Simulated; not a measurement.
# Ca2Sb2Cu2, PBE: a self-consistent calculation at fixed positions

Program: an electronic-structure code (development build), plane waves with its own PAW datasets. The cell matches entry 1540131 of the Crystallography Open Database, at 1.047 times its volume per atom.

## Input

Lengths are in Å, energies in eV and positions fractional. Keys for the starting density, mixing and convergence are left out.

```yaml
crystal:
  lattice:
    - [4.520188, 0.0, 0.0]
    - [-2.260094, 3.914599, 0.0]
    - [0.0, 0.0, 8.272625]
  atoms:
    - { symbol: Ca, position: [0.0, 0.0, 0.0] }
    - { symbol: Ca, position: [0.0, 0.0, 0.5] }
    - { symbol: Sb, position: [0.3333, 0.6667, 0.75] }
    - { symbol: Sb, position: [0.6666, 0.3333, 0.25] }
    - { symbol: Cu, position: [0.3333, 0.6667, 0.25] }
    - { symbol: Cu, position: [0.6666, 0.3333, 0.75] }
kpoints:
  mp_grid: { grid: [5, 5, 2], shift: [0.0, 0.0, 0.5] }
magnetization:
  spin_polarized: false
scf:
  occupations: { method: fermi_dirac }
  lower_state_search: "off"
hamiltonian:
  pseudopotentials: { kind: paw }
  xc: pbe
basis:
  ecutwfc: 420
```

## Result

- Free energy: -29857.0373 eV per cell, -4976.1729 eV per atom (its zero depends on the PAW datasets)
- Energy extrapolated to zero smearing: -29857.0193 eV per cell
- Valence electrons: 88
- k-points at the start of the run: 9
- Spin: not polarised

Electrons near each atom are the smooth valence density's integral over a sphere (radii in Å: Ca 1.40, Sb 1.40, Cu 1.40). The spheres may overlap, only waves up to 11 Å⁻¹ are summed, and the values aren't ionic charges.

| Atom | Electrons |
|---|---|
| Ca 1 | 8.37 |
| Ca 2 | 8.37 |
| Sb 3 | 13.27 |
| Sb 4 | 13.27 |
| Cu 5 | 18.49 |
| Cu 6 | 18.49 |

Long-wave Fourier components of the smooth valence density, as its integral over the cell times exp(-iG·r), in electrons:

| h k l | d, Å | Re | Im |
|---|---|---|---|
| 0 0 2 | 4.136 | -41.0 | 0.00 |
| 0 1 0 | 3.915 | -13.4 | 0.00 |
| 1 0 0 | 3.915 | -13.4 | -0.01 |
| 1 -1 0 | 3.915 | -13.4 | -0.01 |
| 0 1 1 | 3.538 | 9.46 | 0.00 |
| 0 1 -1 | 3.538 | -9.46 | 0.00 |
| 1 0 1 | 3.538 | -9.46 | 0.00 |
| 1 0 -1 | 3.538 | 9.46 | 0.00 |
| 1 -1 1 | 3.538 | 9.46 | 0.00 |
| 1 -1 -1 | 3.538 | -9.46 | 0.00 |
| 0 1 2 | 2.843 | 33.3 | 0.00 |
| 0 1 -2 | 2.843 | 33.3 | 0.00 |
| 1 0 2 | 2.843 | 33.3 | 0.01 |
| 1 0 -2 | 2.843 | 33.3 | 0.01 |

This state isn't known to be the ground state.
